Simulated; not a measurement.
# PdBi2Si4Al6, PBE: a self-consistent calculation at fixed positions

Program: an electronic-structure code (development build), plane waves with its own PAW datasets. The cell is a known structure type with other elements put in, at an estimated volume. It was generated, and needn't be a real material.

## Input

Lengths are in Å, energies in eV and positions fractional. Keys for the starting density, mixing and convergence are left out.

```yaml
crystal:
  lattice:
    - [2.082694, 3.607329, 0.0]
    - [-2.082694, 3.607329, 0.0]
    - [0.0, -2.404886, 16.942178]
  atoms:
    - { symbol: Pd, position: [0.0, 0.0, 0.0] }
    - { symbol: Bi, position: [0.43376, 0.43386, 0.30138] }
    - { symbol: Bi, position: [0.56624, 0.56614, 0.69862] }
    - { symbol: Si, position: [0.13494, 0.13494, 0.40482] }
    - { symbol: Si, position: [0.86506, 0.86506, 0.59518] }
    - { symbol: Si, position: [0.73418, 0.73408, 0.20244] }
    - { symbol: Si, position: [0.26582, 0.26592, 0.79756] }
    - { symbol: Al, position: [0.81488, 0.81478, 0.44454] }
    - { symbol: Al, position: [0.18512, 0.18522, 0.55546] }
    - { symbol: Al, position: [0.68186, 0.68176, 0.04548] }
    - { symbol: Al, position: [0.31814, 0.31824, 0.95452] }
    - { symbol: Al, position: [0.0499, 0.0499, 0.1497] }
    - { symbol: Al, position: [0.9501, 0.9501, 0.8503] }
kpoints:
  mp_grid: { grid: [5, 5, 1], shift: [0.5, 0.5, 0.0] }
magnetization:
  spin_polarized: false
scf:
  occupations: { method: fermi_dirac }
  lower_state_search: "off"
hamiltonian:
  pseudopotentials: { kind: paw }
  xc: pbe
basis:
  ecutwfc: 420
```

## Result

- Free energy: -37533.8536 eV per cell, -2887.2195 eV per atom (its zero depends on the PAW datasets)
- Energy extrapolated to zero smearing: -37533.7704 eV per cell
- Valence electrons: 82
- k-points at the start of the run: 13
- Spin: not polarised

Electrons near each atom are the smooth valence density's integral over a sphere (radii in Å: Pd 1.40, Bi 1.40, Si 1.40, Al 1.40). The spheres may overlap, only waves up to 11 Å⁻¹ are summed, and the values aren't ionic charges.

| Atom | Electrons |
|---|---|
| Pd 1 | 17.73 |
| Bi 2 | 12.79 |
| Bi 3 | 12.79 |
| Si 4 | 3.47 |
| Si 5 | 3.47 |
| Si 6 | 3.38 |
| Si 7 | 3.38 |
| Al 8 | 2.19 |
| Al 9 | 2.19 |
| Al 10 | 2.25 |
| Al 11 | 2.25 |
| Al 12 | 2.13 |
| Al 13 | 2.13 |

Long-wave Fourier components of the smooth valence density, as its integral over the cell times exp(-iG·r), in electrons:

| h k l | d, Å | Re | Im |
|---|---|---|---|
| 0 0 1 | 16.942 | 7.84 | 0.00 |
| 0 0 2 | 8.471 | -1.51 | 0.00 |
| 0 0 3 | 5.647 | 29.7 | 0.00 |
| 0 0 4 | 4.236 | 18.0 | 0.00 |
| 0 1 0 | 3.598 | -0.25 | 0.00 |
| 1 0 0 | 3.598 | -0.24 | 0.00 |
| 1 1 -1 | 3.598 | -0.22 | 0.00 |
| 0 1 -1 | 3.571 | 21.0 | 0.00 |
| 1 0 -1 | 3.571 | 21.0 | 0.00 |
| 1 1 0 | 3.571 | 21.0 | 0.00 |
| 0 1 1 | 3.470 | 11.2 | 0.00 |
| 1 0 1 | 3.470 | 11.2 | 0.00 |
| 1 1 -2 | 3.470 | 11.2 | 0.00 |
| 0 1 -2 | 3.400 | 18.7 | 0.00 |

This state isn't known to be the ground state.
